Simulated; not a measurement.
# Zr2Cr4, PBE: a self-consistent calculation at fixed positions

Program: an electronic-structure code (development build), plane waves with its own PAW datasets. The cell is strained, with displaced atoms. It was generated, and needn't be a real material.

## Input

Lengths are in Å, energies in eV and positions fractional. Keys for the starting density, mixing and convergence are left out.

```yaml
crystal:
  lattice:
    - [0.056477, 3.611957, 3.527957]
    - [3.707761, 0.010329, 3.574105]
    - [3.663897, 3.614241, 0.054193]
  atoms:
    - { symbol: Zr, position: [0.987495, 0.981913, 0.01889] }
    - { symbol: Zr, position: [0.2194, 0.221894, 0.273929] }
    - { symbol: Cr, position: [0.648745, 0.621601, 0.603394] }
    - { symbol: Cr, position: [0.140408, 0.572746, 0.618161] }
    - { symbol: Cr, position: [0.626595, 0.613231, 0.175092] }
    - { symbol: Cr, position: [0.607031, 0.165263, 0.600128] }
kpoints:
  mp_grid: { grid: [5, 4, 5], shift: [0.5, 0.0, 0.5] }
magnetization:
  spin_polarized: false
scf:
  occupations: { method: fermi_dirac }
  lower_state_search: "off"
hamiltonian:
  pseudopotentials: { kind: paw }
  xc: pbe
basis:
  ecutwfc: 420
```

## Result

- Free energy: -21877.7097 eV per cell, -3646.2849 eV per atom (its zero depends on the PAW datasets)
- Energy extrapolated to zero smearing: -21877.6065 eV per cell
- Valence electrons: 80
- k-points at the start of the run: 51
- Spin: not polarised

Electrons near each atom are the smooth valence density's integral over a sphere (radii in Å: Zr 1.40, Cr 1.40). The spheres may overlap, only waves up to 11 Å⁻¹ are summed, and the values aren't ionic charges.

| Atom | Electrons |
|---|---|
| Zr 1 | 10.15 |
| Zr 2 | 10.18 |
| Cr 3 | 13.77 |
| Cr 4 | 13.83 |
| Cr 5 | 13.92 |
| Cr 6 | 13.90 |

Long-wave Fourier components of the smooth valence density, as the integral over the cell of the density times exp(-iG·r), in electrons:

| h k l | d, Å | Re | Im |
|---|---|---|---|
| 1 1 1 | 4.198 | -8.78 | -7.08 |
| 0 1 0 | 4.182 | -11.6 | 3.30 |
| 0 0 1 | 4.114 | -14.4 | 1.99 |
| 1 0 0 | 4.111 | -6.54 | 8.06 |
| 0 1 1 | 3.656 | 9.12 | 0.27 |
| 1 0 1 | 3.608 | 6.64 | -0.79 |
| 1 1 0 | 3.523 | -1.27 | -1.47 |
| 1 2 1 | 2.573 | 7.84 | 7.80 |
| 1 1 2 | 2.573 | 10.5 | 7.48 |
| 1 -1 0 | 2.564 | 10.8 | -1.80 |
| 2 1 1 | 2.523 | 8.81 | 1.25 |
| 0 1 -1 | 2.518 | 9.89 | 4.08 |
| 1 0 -1 | 2.502 | 9.01 | -1.56 |
| 1 2 2 | 2.215 | 10.3 | -19.2 |

This state isn't known to be the ground state. Spin polarisation was switched off, and a magnetic state may lie much lower.
